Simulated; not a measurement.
# Zn2MoSe4, a composed functional: a self-consistent calculation at fixed positions

Program: an electronic-structure code (development build), plane waves with its own PAW datasets. The cell is a known structure type with other elements put in, at an estimated volume. It was generated, and needn't be a real material.

## Input

Lengths are in Å, energies in eV and positions fractional. Keys for the starting density, mixing and convergence are left out.

```yaml
crystal:
  lattice:
    - [0.0, 5.34789, 0.0]
    - [5.34789, 0.0, 0.0]
    - [2.673945, 2.673945, -5.301132]
  atoms:
    - { symbol: Zn, position: [0.25, 0.75, 0.5] }
    - { symbol: Mo, position: [0.75, 0.25, 0.5] }
    - { symbol: Se, position: [0.8816, 0.3103, 0.7628] }
    - { symbol: Se, position: [0.6897, 0.6444, 0.2372] }
    - { symbol: Se, position: [0.3556, 0.9269, 0.7628] }
    - { symbol: Se, position: [0.0731, 0.1184, 0.2372] }
    - { symbol: Zn, position: [0.5, 0.5, 0.0] }
kpoints:
  mp_grid: { grid: [4, 4, 4], shift: [0.0, 0.0, 0.0] }
magnetization:
  spin_polarized: false
scf:
  occupations: { method: fermi_dirac }
  lower_state_search: "off"
hamiltonian:
  pseudopotentials: { kind: paw }
  xc: { exchange: rpw86, correlation: lda }
basis:
  ecutwfc: 420
```

## Result

- Free energy: -33971.3044 eV per cell, -4853.0435 eV per atom (its zero depends on the PAW datasets)
- Energy extrapolated to zero smearing: -33971.2460 eV per cell
- Valence electrons: 102
- k-points at the start of the run: 14
- Spin: not polarised

Electrons near each atom are the smooth valence density's integral over a sphere (radii in Å: Zn 1.40, Mo 1.40, Se 1.40). The spheres may overlap, only waves up to 11 Å⁻¹ are summed, and the values aren't ionic charges.

| Atom | Electrons |
|---|---|
| Zn 1 | 11.36 |
| Mo 2 | 13.44 |
| Se 3 | 15.37 |
| Se 4 | 15.37 |
| Se 5 | 15.37 |
| Se 6 | 15.37 |
| Zn 7 | 11.34 |

Long-wave Fourier components of the smooth valence density, as its integral over the cell times exp(-iG·r), in electrons:

| h k l | d, Å | Re | Im |
|---|---|---|---|
| 0 0 1 | 5.301 | -6.85 | 0.00 |
| 0 1 0 | 4.775 | -1.40 | -5.73 |
| 0 1 1 | 4.775 | -1.40 | 5.73 |
| 1 0 0 | 4.775 | -1.40 | 5.73 |
| 1 0 1 | 4.775 | -1.40 | -5.73 |
| 1 1 1 | 3.781 | -7.99 | 0.00 |
| 1 -1 0 | 3.781 | -7.99 | 0.00 |
| 1 1 0 | 3.079 | 25.2 | -41.4 |
| 1 1 2 | 3.079 | 25.2 | 41.4 |
| 1 -1 1 | 3.079 | 25.2 | -41.4 |
| 1 -1 -1 | 3.079 | 25.2 | 41.4 |
| 0 1 2 | 2.948 | -14.2 | 5.45 |
| 0 1 -1 | 2.948 | -14.2 | -5.45 |
| 1 0 2 | 2.948 | -14.2 | -5.45 |

This state isn't known to be the ground state.
